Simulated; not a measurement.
# Ga9Ni3Tm3, r2SCAN: a self-consistent calculation at fixed positions

Program: an electronic-structure code (development build), plane waves with its own PAW datasets. The cell is a known structure type with other elements put in, at an estimated volume. It was generated, and needn't be a real material.

## Input

Lengths are in Å, energies in eV and positions fractional. Keys for the starting density, mixing and convergence are left out.

```yaml
crystal:
  lattice:
    - [6.350993, 0.0, 0.0]
    - [0.0, 6.350993, 0.0]
    - [0.0, 0.0, 6.350993]
  atoms:
    - { symbol: Ga, position: [0.5, 0.5, 0.5] }
    - { symbol: Ga, position: [0.2113, 0.2113, 0.2113] }
    - { symbol: Ga, position: [0.7887, 0.2113, 0.2113] }
    - { symbol: Ga, position: [0.7887, 0.7887, 0.2113] }
    - { symbol: Ga, position: [0.2113, 0.7887, 0.2113] }
    - { symbol: Ga, position: [0.2113, 0.7887, 0.7887] }
    - { symbol: Ga, position: [0.7887, 0.7887, 0.7887] }
    - { symbol: Ga, position: [0.7887, 0.2113, 0.7887] }
    - { symbol: Ga, position: [0.2113, 0.2113, 0.7887] }
    - { symbol: Ni, position: [0.5, 0.0, 0.0] }
    - { symbol: Ni, position: [0.0, 0.5, 0.0] }
    - { symbol: Ni, position: [0.0, 0.0, 0.5] }
    - { symbol: Tm, position: [0.0, 0.5, 0.5] }
    - { symbol: Tm, position: [0.5, 0.0, 0.5] }
    - { symbol: Tm, position: [0.5, 0.5, 0.0] }
kpoints:
  mp_grid: { grid: [3, 3, 3], shift: [0.5, 0.5, 0.5] }
magnetization:
  spin_polarized: false
scf:
  occupations: { method: fermi_dirac }
  lower_state_search: standard
hamiltonian:
  pseudopotentials: { kind: paw }
  xc: r2scan
basis:
  ecutwfc: 500
```

## Result

- Free energy: -90421.9749 eV per cell, -6028.1317 eV per atom (its zero depends on the PAW datasets)
- Energy extrapolated to zero smearing: -90421.4806 eV per cell
- Valence electrons: 240
- k-points at the start of the run: 14 (the crystal's symmetry wasn't imposed)
- Spin: not polarised

Electrons near each atom are the smooth valence density's integral over a sphere (radii in Å: Ga 1.40, Ni 1.38, Tm 1.40). The spheres may overlap, only waves up to 11 Å⁻¹ are summed, and the values aren't ionic charges.

| Atom | Electrons |
|---|---|
| Ga 1 | 11.88 |
| Ga 2 | 12.16 |
| Ga 3 | 12.16 |
| Ga 4 | 12.16 |
| Ga 5 | 12.16 |
| Ga 6 | 12.16 |
| Ga 7 | 12.16 |
| Ga 8 | 12.16 |
| Ga 9 | 12.16 |
| Ni 10 | 17.71 |
| Ni 11 | 17.71 |
| Ni 12 | 17.71 |
| Tm 13 | 20.98 |
| Tm 14 | 20.98 |
| Tm 15 | 20.98 |

Long-wave Fourier components of the smooth valence density, as its integral over the cell times exp(-iG·r), in electrons:

| h k l | d, Å | Re | Im |
|---|---|---|---|
| 0 0 1 | 6.351 | 6.98 | 0.00 |
| 0 1 0 | 6.351 | 6.98 | 0.00 |
| 1 0 0 | 6.351 | 6.98 | 0.00 |
| 0 1 1 | 4.491 | -19.0 | 0.00 |
| 0 1 -1 | 4.491 | -18.9 | 0.00 |
| 1 0 1 | 4.491 | -19.0 | 0.00 |
| 1 0 -1 | 4.491 | -18.9 | 0.00 |
| 1 1 0 | 4.491 | -18.9 | 0.00 |
| 1 -1 0 | 4.491 | -18.9 | 0.00 |
| 1 1 1 | 3.667 | -1.12 | 0.00 |
| 1 1 -1 | 3.667 | -1.12 | 0.00 |
| 1 -1 1 | 3.667 | -1.12 | 0.00 |
| 1 -1 -1 | 3.667 | -1.12 | 0.00 |
| 0 0 2 | 3.175 | 33.8 | 0.00 |

This state isn't known to be the ground state.
